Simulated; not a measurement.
# I6C2H2, PBE: a self-consistent calculation at fixed positions

Program: an electronic-structure code (development build), plane waves with its own PAW datasets. The cell is disordered. It was generated, and needn't be a real material.

## Input

Lengths are in Å, energies in eV and positions fractional. Keys for the starting density, mixing and convergence are left out.

```yaml
crystal:
  lattice:
    - [6.224871, 0.92393, 0.093333]
    - [-0.780363, 7.324121, 1.868605]
    - [-0.616781, -0.330589, 6.638777]
  atoms:
    - { symbol: I, position: [0.188916, 0.863055, 0.102685] }
    - { symbol: I, position: [0.189359, 0.540991, 0.781108] }
    - { symbol: I, position: [0.483003, 0.462196, 0.368826] }
    - { symbol: I, position: [0.12308, 0.025778, 0.560763] }
    - { symbol: I, position: [0.685944, 0.054272, 0.176919] }
    - { symbol: I, position: [0.687232, 0.778313, 0.786385] }
    - { symbol: C, position: [0.951063, 0.391057, 0.284335] }
    - { symbol: C, position: [0.771981, 0.232529, 0.734377] }
    - { symbol: H, position: [0.574928, 0.405478, 0.991024] }
    - { symbol: H, position: [0.542425, 0.102198, 0.538436] }
kpoints:
  mp_grid: { grid: [3, 3, 3], shift: [0.5, 0.0, 0.0] }
magnetization:
  spin_polarized: false
scf:
  occupations: { method: fermi_dirac }
  lower_state_search: "off"
hamiltonian:
  pseudopotentials: { kind: paw }
  xc: pbe
basis:
  ecutwfc: 420
```

## Result

- Free energy: -45592.4492 eV per cell, -4559.2449 eV per atom (its zero depends on the PAW datasets)
- Energy extrapolated to zero smearing: -45592.2859 eV per cell
- Valence electrons: 112
- k-points at the start of the run: 14
- Spin: not polarised

Electrons near each atom are the smooth valence density's integral over a sphere (radii in Å: I 1.40, C 1.06, H 0.66). The spheres may overlap, only waves up to 11 Å⁻¹ are summed, and the values aren't ionic charges.

| Atom | Electrons |
|---|---|
| I 1 | 14.92 |
| I 2 | 14.89 |
| I 3 | 14.85 |
| I 4 | 14.86 |
| I 5 | 14.87 |
| I 6 | 14.91 |
| C 7 | 2.83 |
| C 8 | 2.85 |
| H 9 | 0.40 |
| H 10 | 0.42 |

Long-wave Fourier components of the smooth valence density, as its integral over the cell times exp(-iG·r), in electrons:

| h k l | d, Å | Re | Im |
|---|---|---|---|
| 0 1 0 | 7.421 | 10.2 | 12.6 |
| 0 0 1 | 6.502 | -0.17 | 1.82 |
| 1 0 0 | 6.259 | -2.42 | -7.03 |
| 0 1 1 | 5.499 | -8.40 | 5.21 |
| 1 1 0 | 4.939 | 19.6 | 11.5 |
| 1 0 -1 | 4.740 | -2.95 | -7.07 |
| 1 -1 0 | 4.644 | 6.18 | 7.38 |
| 0 1 -1 | 4.448 | 20.2 | 23.8 |
| 1 0 1 | 4.309 | 4.80 | 16.7 |
| 1 -1 -1 | 4.203 | -10.5 | -2.63 |
| 1 1 1 | 4.063 | -3.87 | -10.9 |
| 1 1 -1 | 3.815 | -10.9 | 30.9 |
| 0 2 0 | 3.711 | 26.5 | 6.08 |
| 0 2 1 | 3.562 | -4.49 | -7.54 |

This state isn't known to be the ground state.
